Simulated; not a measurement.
# SiF6N2, PBE: a self-consistent calculation at fixed positions

Program: an electronic-structure code (development build), plane waves with its own PAW datasets. The cell is strained, with displaced atoms. It was generated, and needn't be a real material.

## Input

Lengths are in Å, energies in eV and positions fractional. Keys for the starting density, mixing and convergence are left out.

```yaml
crystal:
  lattice:
    - [5.784097, -0.067873, 0.028336]
    - [-2.950828, 5.116365, -0.020378]
    - [0.023466, -0.005939, 4.941327]
  atoms:
    - { symbol: Si, position: [0.991319, 0.961258, 0.016302] }
    - { symbol: F, position: [0.107213, 0.868997, 0.240711] }
    - { symbol: F, position: [0.150889, 0.277843, 0.163445] }
    - { symbol: F, position: [0.698238, 0.847956, 0.195103] }
    - { symbol: F, position: [0.826264, 0.145768, 0.767829] }
    - { symbol: F, position: [0.243043, 0.116129, 0.759151] }
    - { symbol: F, position: [0.843361, 0.706118, 0.827664] }
    - { symbol: "N", position: [0.327652, 0.676546, 0.253971] }
    - { symbol: "N", position: [0.670641, 0.33297, 0.703037] }
kpoints:
  mp_grid: { grid: [4, 4, 4], shift: [0.0, 0.0, 0.0] }
magnetization:
  spin_polarized: false
scf:
  occupations: { method: fermi_dirac }
  lower_state_search: "off"
hamiltonian:
  pseudopotentials: { kind: paw }
  xc: pbe
basis:
  ecutwfc: 420
```

## Result

- Free energy: -6240.5991 eV per cell, -693.3999 eV per atom (its zero depends on the PAW datasets)
- Energy extrapolated to zero smearing: -6240.4295 eV per cell
- Valence electrons: 56
- k-points at the start of the run: 36
- Spin: not polarised

Electrons near each atom are the smooth valence density's integral over a sphere (radii in Å: Si 1.40, F 0.96, N 1.02). The spheres may overlap, only waves up to 11 Å⁻¹ are summed, and the values aren't ionic charges.

| Atom | Electrons |
|---|---|
| Si 1 | 7.60 |
| F 2 | 6.82 |
| F 3 | 6.69 |
| F 4 | 6.71 |
| F 5 | 6.54 |
| F 6 | 6.67 |
| F 7 | 6.79 |
| N 8 | 3.97 |
| N 9 | 4.00 |

Long-wave Fourier components of the smooth valence density, as its integral over the cell times exp(-iG·r), in electrons:

| h k l | d, Å | Re | Im |
|---|---|---|---|
| 0 1 0 | 5.081 | 12.1 | 1.02 |
| 1 -1 0 | 5.077 | 12.3 | -0.86 |
| 1 0 0 | 4.976 | 11.7 | 1.42 |
| 0 0 1 | 4.941 | 10.7 | 0.13 |
| 1 -1 1 | 3.558 | 17.4 | 0.15 |
| 0 1 -1 | 3.546 | -10.7 | 1.93 |
| 0 1 1 | 3.538 | 15.6 | 1.82 |
| 1 -1 -1 | 3.524 | -3.76 | 4.16 |
| 1 0 1 | 3.519 | -6.93 | 0.85 |
| 1 0 -1 | 3.494 | 16.7 | 1.05 |
| 1 -2 0 | 2.953 | -0.73 | -2.44 |
| 1 1 0 | 2.894 | -1.17 | -1.48 |
| 2 -1 0 | 2.891 | 0.36 | -6.49 |
| 1 -2 1 | 2.543 | -3.13 | -1.56 |

This state isn't known to be the ground state.
